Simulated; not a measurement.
# Li4Sn2ZnMg, r2SCAN: a self-consistent calculation at fixed positions

Program: an electronic-structure code (development build), plane waves with its own PAW datasets. The cell is a crystal's, with a point defect. It was generated, and needn't be a real material.

## Input

Lengths are in Å, energies in eV and positions fractional. Keys for the starting density, mixing and convergence are left out.

```yaml
crystal:
  lattice:
    - [-3.369004, -0.034087, 3.286015]
    - [3.33906, -0.017327, 3.256071]
    - [0.016761, 6.677747, -0.051414]
  atoms:
    - { symbol: Li, position: [0.005005, 0.512479, 0.243835] }
    - { symbol: Li, position: [0.506315, 0.008759, 0.759981] }
    - { symbol: Li, position: [0.983829, 0.516405, 0.758639] }
    - { symbol: Li, position: [0.494047, 0.988482, 0.265727] }
    - { symbol: Sn, position: [0.986949, 0.007071, 0.008815] }
    - { symbol: Sn, position: [0.5061, 0.487389, 0.494817] }
    - { symbol: Zn, position: [0.003628, 0.011221, 0.49093] }
    - { symbol: Mg, position: [0.490091, 0.497413, 0.997712] }
kpoints:
  mp_grid: { grid: [4, 4, 3], shift: [0.5, 0.5, 0.0] }
magnetization:
  spin_polarized: false
scf:
  occupations: { method: fermi_dirac }
  lower_state_search: "off"
hamiltonian:
  pseudopotentials: { kind: paw }
  xc: r2scan
basis:
  ecutwfc: 500
```

## Result

- Free energy: -18152.2120 eV per cell, -2269.0265 eV per atom (its zero depends on the PAW datasets)
- Energy extrapolated to zero smearing: -18152.1795 eV per cell
- Valence electrons: 62
- k-points at the start of the run: 24
- Spin: not polarised

Electrons near each atom are the smooth valence density's integral over a sphere (radii in Å: Li 1.40, Sn 1.40, Zn 1.40, Mg 1.40). The spheres may overlap, only waves up to 11 Å⁻¹ are summed, and the values aren't ionic charges.

| Atom | Electrons |
|---|---|
| Li 1 | 2.77 |
| Li 2 | 2.73 |
| Li 3 | 2.73 |
| Li 4 | 2.77 |
| Sn 5 | 12.29 |
| Sn 6 | 12.25 |
| Zn 7 | 10.97 |
| Mg 8 | 8.81 |

Long-wave Fourier components of the smooth valence density, as its integral over the cell times exp(-iG·r), in electrons:

| h k l | d, Å | Re | Im |
|---|---|---|---|
| 0 0 1 | 6.677 | -1.80 | -1.58 |
| 1 0 0 | 4.704 | 1.84 | 0.74 |
| 0 1 0 | 4.662 | 1.87 | -1.74 |
| 1 0 -1 | 3.872 | 3.15 | 1.09 |
| 0 1 -1 | 3.836 | 1.99 | 1.74 |
| 1 0 1 | 3.820 | 2.25 | -0.71 |
| 0 1 1 | 3.809 | 2.22 | 0.01 |
| 1 -1 0 | 3.354 | 26.2 | 0.38 |
| 0 0 2 | 3.338 | 26.2 | 1.52 |
| 1 1 0 | 3.271 | 25.8 | 0.63 |
| 1 -1 -1 | 3.003 | -1.93 | 2.93 |
| 1 -1 1 | 2.991 | -1.05 | 0.82 |
| 1 1 -1 | 2.955 | -1.26 | 2.44 |
| 1 1 1 | 2.919 | -1.64 | 0.25 |

This state isn't known to be the ground state.
